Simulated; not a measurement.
# Au2Cl4, a composed functional: a self-consistent calculation at fixed positions

Program: an electronic-structure code (development build), plane waves with its own PAW datasets. The cell is a known structure type with other elements put in, at an estimated volume, with no exact symmetry. It was generated, and needn't be a real material.

## Input

Lengths are in Å, energies in eV and positions fractional. Keys for the starting density, mixing and convergence are left out.

```yaml
crystal:
  lattice:
    - [3.8479164, -0.0047616, 0.01389739]
    - [-0.00417351, 3.36210885, -0.00641502]
    - [0.04012361, -0.02112615, 11.17238269]
  atoms:
    - { symbol: Au, position: [0.069636, 0.555594, 0.010915] }
    - { symbol: Au, position: [0.519751, 0.043372, 0.493532] }
    - { symbol: Cl, position: [0.222686, 0.894584, 0.159525] }
    - { symbol: Cl, position: [0.299043, 0.568488, 0.616041] }
    - { symbol: Cl, position: [0.672181, 0.509933, 0.360586] }
    - { symbol: Cl, position: [0.700483, 0.050161, 0.848646] }
kpoints:
  mp_grid: { grid: [5, 5, 2], shift: [0.5, 0.5, 0.0] }
magnetization:
  spin_polarized: false
scf:
  occupations: { method: gaussian, width: 0.0145 }
  lower_state_search: "off"
hamiltonian:
  pseudopotentials: { kind: paw }
  xc: { exchange: r2scan, correlation: pbesol }
basis:
  ecutwfc: 500
```

## Result

- Free energy: -30701.0495 eV per cell, -5116.8416 eV per atom (its zero depends on the PAW datasets)
- Energy extrapolated to zero smearing: -30701.0488 eV per cell
- Valence electrons: 66
- k-points at the start of the run: 26
- Spin: not polarised

Electrons near each atom are the smooth valence density's integral over a sphere (radii in Å: Au 1.40, Cl 1.28). The spheres may overlap, only waves up to 11 Å⁻¹ are summed, and the values aren't ionic charges.

| Atom | Electrons |
|---|---|
| Au 1 | 17.78 |
| Au 2 | 18.03 |
| Cl 3 | 6.43 |
| Cl 4 | 6.32 |
| Cl 5 | 6.34 |
| Cl 6 | 6.10 |

Long-wave Fourier components of the smooth valence density, as its integral over the cell times exp(-iG·r), in electrons:

| h k l | d, Å | Re | Im |
|---|---|---|---|
| 0 0 1 | 11.172 | -1.69 | -2.82 |
| 0 0 2 | 5.586 | 27.5 | -0.70 |
| 1 0 0 | 3.848 | -5.32 | -4.56 |
| 0 0 3 | 3.724 | -2.62 | -2.44 |
| 1 0 1 | 3.646 | 25.5 | -7.94 |
| 1 0 -1 | 3.630 | 29.0 | -5.21 |
| 0 1 0 | 3.362 | -0.39 | 4.13 |
| 0 1 -1 | 3.223 | -16.9 | 5.43 |
| 0 1 1 | 3.216 | -12.4 | 8.19 |
| 1 0 2 | 3.179 | -15.1 | -9.09 |
| 1 0 -2 | 3.158 | 13.2 | 0.54 |
| 0 1 -2 | 2.885 | -6.25 | -2.27 |
| 0 1 2 | 2.876 | 3.20 | 3.13 |
| 0 0 4 | 2.793 | 10.9 | -2.56 |

This state isn't known to be the ground state.
